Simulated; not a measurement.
# Sb4Rb4Mn4, r2SCAN +U: a self-consistent calculation at fixed positions

Program: an electronic-structure code (development build), plane waves with its own PAW datasets. The cell is strained, with displaced atoms. It was generated, and needn't be a real material.

## Input

Lengths are in Å, energies in eV and positions fractional. Keys for the starting density, mixing and convergence are left out.

```yaml
crystal:
  lattice:
    - [9.365413, -0.182683, 0.237233]
    - [-0.091341, 4.543906, -0.156489]
    - [4.894843, -0.371209, 8.390816]
  atoms:
    - { symbol: Sb, position: [0.41246, 0.509857, 0.162259] }
    - { symbol: Sb, position: [0.920519, 0.524634, 0.167346] }
    - { symbol: Sb, position: [0.334237, 0.004298, 0.823101] }
    - { symbol: Sb, position: [0.838369, 0.012366, 0.825812] }
    - { symbol: Rb, position: [0.175083, 0.514533, 0.658563] }
    - { symbol: Rb, position: [0.670762, 0.538237, 0.639988] }
    - { symbol: Rb, position: [0.068648, 0.999082, 0.356053] }
    - { symbol: Rb, position: [0.568854, 0.001587, 0.357713] }
    - { symbol: Mn, position: [0.000597, 0.001171, 0.001187], spin: 4.5 }
    - { symbol: Mn, position: [0.512131, 0.027785, 0.997782], spin: 4.5 }
    - { symbol: Mn, position: [0.24861, 0.50159, 0.988549], spin: 4.5 }
    - { symbol: Mn, position: [0.754685, 0.499452, 0.994112], spin: 4.5 }
kpoints:
  mp_grid: { grid: [3, 4, 2], shift: [0.5, 0.5, 0.5] }
magnetization:
  spin_polarized: true
scf:
  occupations: { method: cold, width: 0.1332 }
hamiltonian:
  pseudopotentials: { kind: paw }
  xc: r2scan
  hubbard:
    sites: [{ species: Mn, l: d, u_eff: 6.55 }]
    projectors: all-electron-ortho-atomic
basis:
  ecutwfc: 500
```

## Result

- Free energy: -54724.1921 eV per cell, -4560.3493 eV per atom (its zero depends on the PAW datasets)
- Energy extrapolated to zero smearing: -54724.1921 eV per cell
- Valence electrons: 156
- k-points at the start of the run: 12
- Spin: collinear
- Total spin moment of the cell: about 0.0 μB

Electrons near each atom are the smooth valence density's integral over a sphere (radii in Å: Sb 1.40, Rb 1.40, Mn 1.40). The spheres may overlap, only waves up to 11 Å⁻¹ are summed, and the values aren't ionic charges. The spin moments are the program's own, from other spheres that don't overlap.

| Atom | Electrons | Spin moment, μB |
|---|---|---|
| Sb 1 | 13.43 | -0.01 |
| Sb 2 | 13.45 | 0.00 |
| Sb 3 | 13.44 | 0.01 |
| Sb 4 | 13.46 | 0.01 |
| Rb 5 | 7.51 | 0.00 |
| Rb 6 | 7.49 | 0.00 |
| Rb 7 | 7.49 | 0.00 |
| Rb 8 | 7.49 | 0.00 |
| Mn 9 | 14.03 | 4.53 |
| Mn 10 | 14.05 | 4.44 |
| Mn 11 | 14.05 | -4.47 |
| Mn 12 | 14.01 | -4.47 |

Long-wave Fourier components of the smooth valence density, as the integral over the cell of the density times exp(-iG·r), in electrons:

| h k l | d, Å | Re | Im |
|---|---|---|---|
| 1 0 1 | 8.312 | 2.05 | -0.49 |
| 0 0 1 | 8.250 | 64.0 | 2.88 |
| 1 0 0 | 7.970 | 1.05 | 0.10 |
| 1 0 2 | 4.846 | -0.52 | 2.87 |
| 2 0 1 | 4.676 | -0.15 | -2.88 |
| 1 0 -1 | 4.643 | 0.25 | 0.54 |
| 0 1 0 | 4.534 | 0.14 | 1.18 |
| 2 0 2 | 4.156 | 1.84 | -25.3 |
| 0 0 2 | 4.125 | 17.2 | 1.42 |
| 1 -1 1 | 4.096 | -2.67 | -1.10 |
| 0 1 -1 | 4.090 | -3.55 | -22.5 |
| 2 0 0 | 3.985 | 1.47 | 19.6 |
| 1 1 0 | 3.942 | -0.47 | 3.63 |
| 1 -1 0 | 3.940 | 0.22 | -0.85 |

This state isn't known to be the ground state.
